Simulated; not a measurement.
# Sn3Pd3Mn3, r2SCAN: a self-consistent calculation at fixed positions

Program: an electronic-structure code (development build), plane waves with its own PAW datasets. The cell is a known structure type with other elements put in, at an estimated volume. It was generated, and needn't be a real material.

## Input

Lengths are in Å, energies in eV and positions fractional. Keys for the starting density, mixing and convergence are left out.

```yaml
crystal:
  lattice:
    - [3.471797, 6.013325, 0.0]
    - [-3.471797, 6.013325, 0.0]
    - [0.0, 0.0, 3.74111]
  atoms:
    - { symbol: Sn, position: [0.3333, 0.3334, 0.0] }
    - { symbol: Sn, position: [0.6667, 0.6666, 0.0] }
    - { symbol: Sn, position: [0.0, 0.0, 0.5] }
    - { symbol: Pd, position: [0.2589, 0.7411, 0.0] }
    - { symbol: Pd, position: [0.7411, 0.0, 0.0] }
    - { symbol: Pd, position: [0.0, 0.2589, 0.0] }
    - { symbol: Mn, position: [0.5914, 0.4086, 0.5] }
    - { symbol: Mn, position: [0.4086, 0.0, 0.5] }
    - { symbol: Mn, position: [0.0, 0.5914, 0.5] }
kpoints:
  mp_grid: { grid: [3, 3, 5], shift: [0.0, 0.0, 0.0] }
magnetization:
  spin_polarized: false
scf:
  occupations: { method: fermi_dirac, width: 0.146 }
  lower_state_search: "off"
hamiltonian:
  pseudopotentials: { kind: paw }
  xc: r2scan
basis:
  ecutwfc: 500
```

## Result

- Free energy: -50780.4771 eV per cell, -5642.2752 eV per atom (its zero depends on the PAW datasets)
- Energy extrapolated to zero smearing: -50779.9229 eV per cell
- Valence electrons: 141
- k-points at the start of the run: 12
- Spin: not polarised

Electrons near each atom are the smooth valence density's integral over a sphere (radii in Å: Sn 1.40, Pd 1.40, Mn 1.40). The spheres may overlap, only waves up to 11 Å⁻¹ are summed, and the values aren't ionic charges.

| Atom | Electrons |
|---|---|
| Sn 1 | 12.47 |
| Sn 2 | 12.47 |
| Sn 3 | 12.59 |
| Pd 4 | 17.47 |
| Pd 5 | 17.47 |
| Pd 6 | 17.47 |
| Mn 7 | 14.15 |
| Mn 8 | 14.15 |
| Mn 9 | 14.15 |

Long-wave Fourier components of the smooth valence density, as its integral over the cell times exp(-iG·r), in electrons:

| h k l | d, Å | Re | Im |
|---|---|---|---|
| 0 1 0 | 6.013 | 5.05 | 0.00 |
| 1 1 0 | 6.013 | 5.06 | 0.00 |
| 1 0 0 | 6.013 | 5.06 | 0.00 |
| 0 0 1 | 3.741 | 15.1 | 0.00 |
| 1 2 0 | 3.472 | -1.24 | 4.76 |
| 1 -1 0 | 3.472 | -1.24 | 4.76 |
| 2 1 0 | 3.472 | -1.24 | -4.76 |
| 0 1 1 | 3.176 | 1.01 | 0.00 |
| 0 1 -1 | 3.176 | 1.01 | 0.00 |
| 1 0 1 | 3.176 | 1.02 | 0.00 |
| 1 0 -1 | 3.176 | 1.02 | 0.00 |
| 1 1 1 | 3.176 | 1.02 | 0.00 |
| 1 1 -1 | 3.176 | 1.02 | 0.00 |
| 0 2 0 | 3.007 | 7.33 | 0.00 |

This state isn't known to be the ground state.
